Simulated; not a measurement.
# Sr3LaAu2, PBE: a self-consistent calculation at fixed positions

Program: an electronic-structure code (development build), plane waves with its own PAW datasets. The cell is a known structure type with other elements put in, then strained and with its atoms displaced. It was generated, and needn't be a real material.

## Input

Lengths are in Å, energies in eV and positions fractional. Keys for the starting density, mixing and convergence are left out.

```yaml
crystal:
  lattice:
    - [5.154803, -0.005118, -0.03355]
    - [-2.581834, 4.483356, 0.034356]
    - [-0.053833, 0.032574, 8.251689]
  atoms:
    - { symbol: Sr, position: [0.345599, 0.657786, 0.646325] }
    - { symbol: Sr, position: [0.681805, 0.335389, 0.362766] }
    - { symbol: Sr, position: [0.993827, 0.017682, 0.507042] }
    - { symbol: La, position: [0.960761, 0.985883, 0.006418] }
    - { symbol: Au, position: [0.380612, 0.718889, 0.263887] }
    - { symbol: Au, position: [0.644806, 0.329795, 0.741009] }
kpoints:
  mp_grid: { grid: [4, 4, 2], shift: [0.0, 0.0, 0.0] }
magnetization:
  spin_polarized: false
scf:
  occupations: { method: fermi_dirac, width: 0.0574 }
  lower_state_search: "off"
hamiltonian:
  pseudopotentials: { kind: paw }
  xc: pbe
basis:
  ecutwfc: 420
```

## Result

- Free energy: -43181.6890 eV per cell, -7196.9482 eV per atom (its zero depends on the PAW datasets)
- Energy extrapolated to zero smearing: -43181.6408 eV per cell
- Valence electrons: 79
- k-points at the start of the run: 20
- Spin: not polarised

Electrons near each atom are the smooth valence density's integral over a sphere (radii in Å: Sr 1.40, La 1.40, Au 1.40). The spheres may overlap, only waves up to 11 Å⁻¹ are summed, and the values aren't ionic charges.

| Atom | Electrons |
|---|---|
| Sr 1 | 8.21 |
| Sr 2 | 8.21 |
| Sr 3 | 8.19 |
| La 4 | 8.04 |
| Au 5 | 17.82 |
| Au 6 | 17.82 |

Long-wave Fourier components of the smooth valence density, as its integral over the cell times exp(-iG·r), in electrons:

| h k l | d, Å | Re | Im |
|---|---|---|---|
| 0 0 1 | 8.251 | -13.0 | 0.36 |
| 0 1 0 | 4.481 | -4.18 | 1.30 |
| 1 -1 0 | 4.472 | -7.36 | 1.66 |
| 1 0 0 | 4.464 | -14.0 | 4.07 |
| 0 0 2 | 4.125 | -19.4 | 0.00 |
| 1 -1 -1 | 3.957 | -12.6 | -3.14 |
| 0 1 1 | 3.951 | 23.0 | -3.39 |
| 1 0 -1 | 3.939 | 17.4 | -0.09 |
| 0 1 -1 | 3.925 | -14.1 | 5.33 |
| 1 0 1 | 3.914 | -8.05 | 1.68 |
| 1 -1 1 | 3.907 | 21.2 | 2.16 |
| 1 -1 -2 | 3.055 | 15.1 | 3.85 |
| 0 1 2 | 3.047 | 22.0 | -2.11 |
| 1 0 -2 | 3.041 | 30.5 | 0.95 |

This state isn't known to be the ground state.
